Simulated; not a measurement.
# I, r2SCAN: a self-consistent calculation at fixed positions

Program: an electronic-structure code (development build), plane waves with its own PAW datasets. The system is an isolated atom, molecule or cluster in a periodic box.

## Input

Lengths are in Å, energies in eV and positions fractional. Keys for the starting density, mixing and convergence are left out.

```yaml
crystal:
  lattice:
    - [8.517897, 0.0, 0.0]
    - [0.0, 9.061682, 0.0]
    - [0.0, 0.0, 10.515626]
  atoms:
    - { symbol: I, position: [0.313433, 0.758832, 0.254031] }
kpoints:
  mp_grid: { grid: [1, 1, 1], shift: [0.0, 0.0, 0.0] }
magnetization:
  spin_polarized: false
scf:
  occupations: { method: fermi_dirac }
  lower_state_search: "off"
hamiltonian:
  pseudopotentials: { kind: paw }
  xc: r2scan
basis:
  ecutwfc: 500
```

## Result

- Free energy: -7526.5936 eV per cell, -7526.5936 eV per atom (its zero depends on the PAW datasets)
- Energy extrapolated to zero smearing: -7526.4585 eV per cell
- Valence electrons: 17
- k-points at the start of the run: 1
- Spin: not polarised

Electrons near each atom are the smooth valence density's integral over a sphere (radii in Å: I 1.40). The spheres may overlap, only waves up to 11 Å⁻¹ are summed, and the values aren't ionic charges.

| Atom | Electrons |
|---|---|
| I 1 | 14.88 |

Long-wave Fourier components of the smooth valence density, as its integral over the cell times exp(-iG·r), in electrons:

| h k l | d, Å | Re | Im |
|---|---|---|---|
| 0 0 1 | 10.516 | -0.41 | -16.1 |
| 0 1 0 | 9.062 | 0.88 | 15.8 |
| 1 0 0 | 8.518 | -6.10 | -14.5 |
| 0 1 1 | 6.864 | 15.1 | -1.22 |
| 0 1 -1 | 6.864 | -15.1 | 0.46 |
| 1 0 1 | 6.619 | -13.6 | 6.16 |
| 1 0 -1 | 6.619 | 13.9 | -5.46 |
| 1 1 0 | 6.206 | 13.2 | -6.46 |
| 1 -1 0 | 6.206 | -13.9 | 4.95 |
| 1 1 1 | 5.345 | -6.49 | -12.5 |
| 1 1 -1 | 5.345 | 5.85 | 12.8 |
| 1 -1 1 | 5.345 | 5.06 | 13.1 |
| 1 -1 -1 | 5.345 | -4.40 | -13.4 |
| 0 0 2 | 5.258 | -14.0 | 0.71 |

This state isn't known to be the ground state.
